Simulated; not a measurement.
# B3Pt9Li3, PBE: a self-consistent calculation at fixed positions

Program: an electronic-structure code (development build), plane waves with its own PAW datasets. The cell is a crystal's, with a point defect. It was generated, and needn't be a real material.

## Input

Lengths are in Å, energies in eV and positions fractional. Keys for the starting density, mixing and convergence are left out.

```yaml
crystal:
  lattice:
    - [4.603517, 8.008134, -0.017837]
    - [-4.607061, 8.01018, -0.000281]
    - [-0.005262, -0.003135, 2.762265]
  atoms:
    - { symbol: B, position: [0.997088, 0.987438, 0.476922] }
    - { symbol: B, position: [0.31236, 0.348484, 0.994795] }
    - { symbol: Pt, position: [0.676177, 0.658382, 0.01075] }
    - { symbol: Pt, position: [0.516157, 0.322995, 0.473027] }
    - { symbol: Pt, position: [0.339208, 0.151872, 0.551299] }
    - { symbol: Pt, position: [0.172503, 0.5072, 0.484799] }
    - { symbol: Pt, position: [0.85171, 0.665827, 0.491145] }
    - { symbol: Pt, position: [0.494151, 0.846435, 0.525819] }
    - { symbol: Pt, position: [0.681658, 0.478801, 0.491697] }
    - { symbol: Li, position: [0.326611, 0.650819, 0.004883] }
    - { symbol: Li, position: [0.667137, 0.9731, 0.000314] }
    - { symbol: Li, position: [0.989308, 0.349876, 0.995614] }
    - { symbol: Pt, position: [0.821419, 0.193889, 0.941061] }
    - { symbol: B, position: [0.178312, 0.001467, 0.018356] }
    - { symbol: Pt, position: [0.982272, 0.810447, 0.972499] }
kpoints:
  mp_grid: { grid: [3, 3, 6], shift: [0.5, 0.5, 0.0] }
magnetization:
  spin_polarized: false
scf:
  occupations: { method: fermi_dirac }
  lower_state_search: "off"
hamiltonian:
  pseudopotentials: { kind: paw }
  xc: pbe
basis:
  ecutwfc: 420
```

## Result

- Free energy: -113777.1592 eV per cell, -7585.1439 eV per atom (its zero depends on the PAW datasets)
- Energy extrapolated to zero smearing: -113777.0652 eV per cell
- Valence electrons: 180
- k-points at the start of the run: 28
- Spin: not polarised

Electrons near each atom are the smooth valence density's integral over a sphere (radii in Å: B 1.15, Pt 1.40, Li 1.40). The spheres may overlap, only waves up to 11 Å⁻¹ are summed, and the values aren't ionic charges.

| Atom | Electrons |
|---|---|
| B 1 | 2.80 |
| B 2 | 3.64 |
| Pt 3 | 19.78 |
| Pt 4 | 17.19 |
| Pt 5 | 17.22 |
| Pt 6 | 17.55 |
| Pt 7 | 18.19 |
| Pt 8 | 17.88 |
| Pt 9 | 18.18 |
| Li 10 | 2.68 |
| Li 11 | 2.89 |
| Li 12 | 2.79 |
| Pt 13 | 17.17 |
| B 14 | 2.16 |
| Pt 15 | 17.29 |

Long-wave Fourier components of the smooth valence density, as the integral over the cell of the density times exp(-iG·r), in electrons:

| h k l | d, Å | Re | Im |
|---|---|---|---|
| 1 1 0 | 8.009 | -17.0 | 2.41 |
| 0 1 0 | 7.986 | -23.6 | 10.3 |
| 1 0 0 | 7.983 | -12.0 | 27.8 |
| 1 2 0 | 4.620 | 13.6 | -30.5 |
| 2 1 0 | 4.619 | 36.3 | 44.6 |
| 1 -1 0 | 4.605 | 17.3 | -29.2 |
| 2 2 0 | 4.005 | -3.63 | 13.9 |
| 0 2 0 | 3.993 | -19.1 | -7.60 |
| 2 0 0 | 3.992 | -3.55 | 4.87 |
| 2 3 0 | 3.026 | 2.82 | -5.00 |
| 3 2 0 | 3.025 | 2.49 | -14.5 |
| 1 3 0 | 3.022 | -10.3 | 12.7 |
| 3 1 0 | 3.021 | -0.46 | 7.11 |
| 1 -2 0 | 3.015 | -7.13 | -3.03 |

This state isn't known to be the ground state.
